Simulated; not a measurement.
# As2Rh2La2, r2SCAN: a self-consistent calculation at fixed positions

Program: an electronic-structure code (development build), plane waves with its own PAW datasets. The cell is strained, with displaced atoms. It was generated, and needn't be a real material.

## Input

Lengths are in Å, energies in eV and positions fractional. Keys for the starting density, mixing and convergence are left out.

```yaml
crystal:
  lattice:
    - [0.022812, 4.2584, -0.045131]
    - [4.165873, 0.022812, -0.015397]
    - [2.121831, 2.221177, -7.519681]
  atoms:
    - { symbol: As, position: [0.002514, 0.016573, 0.990952] }
    - { symbol: As, position: [0.760781, 0.247904, 0.504743] }
    - { symbol: Rh, position: [0.146071, 0.165922, 0.669199] }
    - { symbol: Rh, position: [0.930523, 0.381772, 0.174517] }
    - { symbol: La, position: [0.591436, 0.58211, 0.83554] }
    - { symbol: La, position: [0.335999, 0.88666, 0.319745] }
kpoints:
  mp_grid: { grid: [5, 5, 3], shift: [0.5, 0.0, 0.5] }
magnetization:
  spin_polarized: false
scf:
  occupations: { method: fermi_dirac, width: 0.0224 }
  lower_state_search: "off"
hamiltonian:
  pseudopotentials: { kind: paw }
  xc: r2scan
basis:
  ecutwfc: 500
```

## Result

- Free energy: -35096.4482 eV per cell, -5849.4080 eV per atom (its zero depends on the PAW datasets)
- Energy extrapolated to zero smearing: -35096.4456 eV per cell
- Valence electrons: 86
- k-points at the start of the run: 38
- Spin: not polarised

Electrons near each atom are the smooth valence density's integral over a sphere (radii in Å: As 1.40, Rh 1.40, La 1.40). The spheres may overlap, only waves up to 11 Å⁻¹ are summed, and the values aren't ionic charges.

| Atom | Electrons |
|---|---|
| As 1 | 14.46 |
| As 2 | 14.41 |
| Rh 3 | 16.49 |
| Rh 4 | 16.49 |
| La 5 | 8.19 |
| La 6 | 8.20 |

Long-wave Fourier components of the smooth valence density, as its integral over the cell times exp(-iG·r), in electrons:

| h k l | d, Å | Re | Im |
|---|---|---|---|
| 0 0 1 | 7.488 | 0.31 | 0.55 |
| 1 0 1 | 4.118 | 17.6 | -5.05 |
| 1 0 0 | 4.072 | 24.5 | 4.93 |
| 0 1 1 | 4.021 | 2.84 | 18.3 |
| 0 1 0 | 4.006 | 8.28 | -26.4 |
| 0 0 2 | 3.744 | 2.71 | -11.2 |
| 1 0 2 | 3.274 | 2.46 | -4.74 |
| 0 1 2 | 3.210 | -7.18 | -2.47 |
| 1 0 -1 | 3.206 | 3.84 | 2.40 |
| 0 1 -1 | 3.187 | -2.46 | 3.86 |
| 1 1 1 | 2.994 | 0.09 | 1.42 |
| 1 -1 0 | 2.962 | 0.60 | 4.84 |
| 1 1 2 | 2.799 | 12.1 | 21.2 |
| 1 -1 1 | 2.763 | 13.6 | 24.4 |

This state isn't known to be the ground state.
